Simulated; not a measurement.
# RbHgF3O, a composed functional: a self-consistent calculation at fixed positions

Program: an electronic-structure code (development build), plane waves with its own PAW datasets. The cell is a crystal's, with a point defect. It was generated, and needn't be a real material.

## Input

Lengths are in Å, energies in eV and positions fractional. Keys for the starting density, mixing and convergence are left out.

```yaml
crystal:
  lattice:
    - [4.440857, 0.114275, 0.102548]
    - [0.114275, 4.632465, 0.041429]
    - [0.102548, 0.041429, 4.58551]
  atoms:
    - { symbol: Rb, position: [0.995259, 0.996174, 0.992966] }
    - { symbol: Hg, position: [0.510076, 0.515795, 0.494572] }
    - { symbol: F, position: [0.004102, 0.508337, 0.510675] }
    - { symbol: F, position: [0.501465, 0.997965, 0.510967] }
    - { symbol: F, position: [0.491694, 0.505457, 0.00646] }
    - { symbol: O, position: [0.858323, 0.709592, 0.498195] }
kpoints:
  mp_grid: { grid: [4, 4, 4], shift: [0.5, 0.0, 0.0] }
magnetization:
  spin_polarized: false
scf:
  occupations: { method: fermi_dirac, width: 0.0539 }
  lower_state_search: "off"
hamiltonian:
  pseudopotentials: { kind: paw }
  xc: { exchange: r2scan, correlation: pbe }
basis:
  ecutwfc: 500
```

## Result

- Free energy: -20092.2730 eV per cell, -3348.7122 eV per atom (its zero depends on the PAW datasets)
- Energy extrapolated to zero smearing: -20092.2730 eV per cell
- Valence electrons: 56
- k-points at the start of the run: 32
- Spin: not polarised

Electrons near each atom are the smooth valence density's integral over a sphere (radii in Å: Rb 1.40, Hg 1.40, F 0.96, O 0.95). The spheres may overlap, only waves up to 11 Å⁻¹ are summed, and the values aren't ionic charges.

| Atom | Electrons |
|---|---|
| Rb 1 | 7.48 |
| Hg 2 | 18.99 |
| F 3 | 7.62 |
| F 4 | 6.74 |
| F 5 | 6.73 |
| O 6 | 6.89 |

Long-wave Fourier components of the smooth valence density, as its integral over the cell times exp(-iG·r), in electrons:

| h k l | d, Å | Re | Im |
|---|---|---|---|
| 0 1 0 | 4.628 | -17.1 | 7.51 |
| 0 0 1 | 4.582 | -21.2 | 0.28 |
| 1 0 0 | 4.433 | -13.2 | 4.83 |
| 1 1 0 | 3.284 | 8.19 | 0.56 |
| 0 1 1 | 3.283 | 13.0 | -4.91 |
| 1 0 1 | 3.260 | 9.53 | -3.68 |
| 0 1 -1 | 3.230 | 12.7 | -6.72 |
| 1 -1 0 | 3.125 | 14.7 | -2.61 |
| 1 0 -1 | 3.117 | 8.94 | -5.18 |
| 1 1 1 | 2.728 | 11.4 | -1.03 |
| 1 1 -1 | 2.614 | 11.1 | 1.11 |
| 1 -1 1 | 2.607 | 4.91 | 2.07 |
| 1 -1 -1 | 2.557 | 4.91 | 4.30 |
| 0 2 0 | 2.314 | 22.7 | -3.96 |

This state isn't known to be the ground state.
